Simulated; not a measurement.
# TeCo5Br4Se4, PBE: a self-consistent calculation at fixed positions

Program: an electronic-structure code (development build), plane waves with its own PAW datasets. The cell is a stack of two films. It was generated, and needn't be a real material.

## Input

Lengths are in Å, energies in eV and positions fractional. Keys for the starting density, mixing and convergence are left out.

```yaml
crystal:
  lattice:
    - [4.579268, 0.074924, -0.031223]
    - [-1.68529, 4.268832, -0.026]
    - [-0.119553, -0.159009, 18.323342]
  atoms:
    - { symbol: Te, position: [0.769379, 0.785719, 0.059829] }
    - { symbol: Co, position: [0.091544, 0.45322, 0.059341] }
    - { symbol: Co, position: [0.434558, 0.115542, 0.058591] }
    - { symbol: Co, position: [0.262905, 0.788772, 0.178439] }
    - { symbol: Co, position: [0.268171, 0.285266, 0.178019] }
    - { symbol: Co, position: [0.775744, 0.284982, 0.178717] }
    - { symbol: Br, position: [0.604293, 0.648164, 0.320604] }
    - { symbol: Br, position: [0.713004, 0.522579, 0.560081] }
    - { symbol: Br, position: [0.105785, 0.15002, 0.926359] }
    - { symbol: Br, position: [0.223287, 0.037801, 0.690159] }
    - { symbol: Se, position: [0.848241, 0.992314, 0.403787] }
    - { symbol: Se, position: [0.05588, 0.763209, 0.475374] }
    - { symbol: Se, position: [0.344551, 0.48647, 0.840228] }
    - { symbol: Se, position: [0.580324, 0.281561, 0.772616] }
kpoints:
  mp_grid: { grid: [4, 4, 1], shift: [0.5, 0.0, 0.5] }
magnetization:
  spin_polarized: false
scf:
  occupations: { method: fermi_dirac }
  lower_state_search: "off"
hamiltonian:
  pseudopotentials: { kind: paw }
  xc: pbe
basis:
  ecutwfc: 420
```

## Result

- Free energy: -65611.0163 eV per cell, -4686.5012 eV per atom (its zero depends on the PAW datasets)
- Energy extrapolated to zero smearing: -65610.6705 eV per cell
- Valence electrons: 193
- k-points at the start of the run: 8
- Spin: not polarised

Electrons near each atom are the smooth valence density's integral over a sphere (radii in Å: Te 1.40, Co 1.39, Br 1.40, Se 1.40). The spheres may overlap, only waves up to 11 Å⁻¹ are summed, and the values aren't ionic charges.

| Atom | Electrons |
|---|---|
| Te 1 | 14.08 |
| Co 2 | 16.56 |
| Co 3 | 16.51 |
| Co 4 | 16.47 |
| Co 5 | 16.76 |
| Co 6 | 16.47 |
| Br 7 | 6.20 |
| Br 8 | 6.14 |
| Br 9 | 6.17 |
| Br 10 | 6.18 |
| Se 11 | 15.40 |
| Se 12 | 15.33 |
| Se 13 | 15.42 |
| Se 14 | 15.40 |

Long-wave Fourier components of the smooth valence density, as its integral over the cell times exp(-iG·r), in electrons:

| h k l | d, Å | Re | Im |
|---|---|---|---|
| 0 0 1 | 18.320 | 44.4 | -40.2 |
| 0 0 2 | 9.160 | 3.13 | -32.6 |
| 0 0 3 | 6.107 | -46.4 | -52.1 |
| 0 0 4 | 4.580 | -4.89 | 0.41 |
| 0 1 0 | 4.295 | -4.83 | -17.1 |
| 1 0 0 | 4.286 | 0.56 | -14.8 |
| 0 1 -1 | 4.198 | -22.1 | -16.4 |
| 1 0 -1 | 4.191 | -18.6 | -5.04 |
| 0 1 1 | 4.166 | -6.88 | -40.6 |
| 1 0 1 | 4.156 | -17.7 | -40.9 |
| 0 1 -2 | 3.915 | 24.1 | 25.2 |
| 1 0 -2 | 3.910 | 43.0 | 6.77 |
| 0 1 2 | 3.864 | -0.86 | 30.3 |
| 1 0 2 | 3.855 | 17.0 | 9.12 |

This state isn't known to be the ground state.
